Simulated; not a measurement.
# Cl6Sc2, PBE: a self-consistent calculation at fixed positions

Program: an electronic-structure code (development build), plane waves with its own PAW datasets. The cell matches entry 1536702 of the Crystallography Open Database, at 1.043 times its volume per atom.

## Input

Lengths are in Å, energies in eV and positions fractional. Keys for the starting density, mixing and convergence are left out.

```yaml
crystal:
  lattice:
    - [3.237336, 5.607224, 0.0]
    - [-3.237336, 5.607224, 0.0]
    - [0.0, -3.738149, 6.010846]
  atoms:
    - { symbol: Cl, position: [0.082, 0.4153, 0.246] }
    - { symbol: Cl, position: [0.7487, 0.082, 0.246] }
    - { symbol: Cl, position: [0.4153, 0.7487, 0.246] }
    - { symbol: Cl, position: [0.918, 0.5847, 0.754] }
    - { symbol: Cl, position: [0.2513, 0.918, 0.754] }
    - { symbol: Cl, position: [0.5847, 0.2513, 0.754] }
    - { symbol: Sc, position: [0.3333, 0.3333, 0.9999] }
    - { symbol: Sc, position: [0.6667, 0.6667, 0.0001] }
kpoints:
  mp_grid: { grid: [4, 4, 3], shift: [0.5, 0.5, 0.5] }
magnetization:
  spin_polarized: false
scf:
  occupations: { method: methfessel_paxton, width: 0.0373 }
  lower_state_search: "off"
hamiltonian:
  pseudopotentials: { kind: paw }
  xc: pbe
basis:
  ecutwfc: 420
```

## Result

- Free energy: -10764.9792 eV per cell, -1345.6224 eV per atom (its zero depends on the PAW datasets)
- Energy extrapolated to zero smearing: -10764.9792 eV per cell
- Valence electrons: 64
- k-points at the start of the run: 24
- Spin: not polarised

Electrons near each atom are the smooth valence density's integral over a sphere (radii in Å: Cl 1.28, Sc 1.40). The spheres may overlap, only waves up to 11 Å⁻¹ are summed, and the values aren't ionic charges.

| Atom | Electrons |
|---|---|
| Cl 1 | 6.18 |
| Cl 2 | 6.18 |
| Cl 3 | 6.18 |
| Cl 4 | 6.18 |
| Cl 5 | 6.18 |
| Cl 6 | 6.18 |
| Sc 7 | 9.31 |
| Sc 8 | 9.31 |

Long-wave Fourier components of the smooth valence density, as its integral over the cell times exp(-iG·r), in electrons:

| h k l | d, Å | Re | Im |
|---|---|---|---|
| 0 0 1 | 6.011 | 19.0 | 0.00 |
| 0 1 0 | 5.354 | -8.62 | 0.00 |
| 1 0 0 | 5.354 | -8.62 | 0.00 |
| 1 1 -1 | 5.354 | -8.62 | 0.00 |
| 1 0 -1 | 4.761 | -8.19 | 0.00 |
| 0 1 -1 | 4.761 | -8.19 | 0.00 |
| 1 1 0 | 4.761 | -8.19 | 0.00 |
| 0 1 1 | 3.513 | -6.87 | 0.00 |
| 1 1 -2 | 3.513 | -6.87 | 0.00 |
| 1 0 1 | 3.513 | -6.87 | 0.00 |
| 2 1 -1 | 3.237 | 1.51 | 0.00 |
| 1 2 -1 | 3.237 | 1.51 | 0.00 |
| 1 -1 0 | 3.237 | 1.51 | 0.00 |
| 0 1 -2 | 3.033 | -6.20 | 0.00 |

This state isn't known to be the ground state.
